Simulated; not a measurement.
# Li4Sn2Cu2, PBE: a self-consistent calculation at fixed positions

Program: an electronic-structure code (development build), plane waves with its own PAW datasets. The cell is disordered. It was generated, and needn't be a real material.

## Input

Lengths are in Å, energies in eV and positions fractional. Keys for the starting density, mixing and convergence are left out.

```yaml
crystal:
  lattice:
    - [5.732487, -0.090917, -0.149283]
    - [0.901878, 4.146953, -0.592674]
    - [-0.095263, -0.26582, 5.410116]
  atoms:
    - { symbol: Li, position: [0.574477, 0.207845, 0.425503] }
    - { symbol: Li, position: [0.336222, 0.11283, 0.031116] }
    - { symbol: Sn, position: [0.536364, 0.520052, 0.883043] }
    - { symbol: Sn, position: [0.054703, 0.71317, 0.969694] }
    - { symbol: Cu, position: [0.919359, 0.304165, 0.199223] }
    - { symbol: Cu, position: [0.995172, 0.182476, 0.683085] }
    - { symbol: Li, position: [0.206934, 0.630157, 0.473857] }
    - { symbol: Li, position: [0.777117, 0.717602, 0.583347] }
kpoints:
  mp_grid: { grid: [3, 4, 4], shift: [0.0, 0.5, 0.0] }
magnetization:
  spin_polarized: false
scf:
  occupations: { method: fermi_dirac }
  lower_state_search: "off"
hamiltonian:
  pseudopotentials: { kind: paw }
  xc: pbe
basis:
  ecutwfc: 420
```

## Result

- Free energy: -26116.8106 eV per cell, -3264.6013 eV per atom (its zero depends on the PAW datasets)
- Energy extrapolated to zero smearing: -26116.7600 eV per cell
- Valence electrons: 78
- k-points at the start of the run: 24
- Spin: not polarised

Electrons near each atom are the smooth valence density's integral over a sphere (radii in Å: Li 1.40, Sn 1.40, Cu 1.40). The spheres may overlap, only waves up to 11 Å⁻¹ are summed, and the values aren't ionic charges.

| Atom | Electrons |
|---|---|
| Li 1 | 2.78 |
| Li 2 | 3.13 |
| Sn 3 | 12.39 |
| Sn 4 | 12.53 |
| Cu 5 | 18.53 |
| Cu 6 | 18.51 |
| Li 7 | 2.82 |
| Li 8 | 3.09 |

Long-wave Fourier components of the smooth valence density, as the integral over the cell of the density times exp(-iG·r), in electrons:

| h k l | d, Å | Re | Im |
|---|---|---|---|
| 1 0 0 | 5.621 | 30.0 | 6.79 |
| 0 0 1 | 5.319 | 13.9 | 8.56 |
| 0 1 0 | 4.128 | -11.0 | -18.9 |
| 1 0 -1 | 3.874 | -5.33 | 0.43 |
| 1 0 1 | 3.853 | 4.21 | -4.14 |
| 1 1 0 | 3.686 | 17.1 | -20.6 |
| 0 1 -1 | 3.599 | -4.99 | 4.58 |
| 1 1 -1 | 3.301 | 4.01 | -5.05 |
| 1 -1 0 | 3.056 | -2.46 | 12.4 |
| 0 1 1 | 3.003 | -14.0 | 11.0 |
| 1 -1 1 | 2.817 | -4.20 | 10.8 |
| 1 1 1 | 2.816 | 2.62 | 10.3 |
| 2 0 0 | 2.810 | 31.4 | 4.31 |
| 0 0 2 | 2.660 | -7.59 | -8.77 |

This state isn't known to be the ground state.
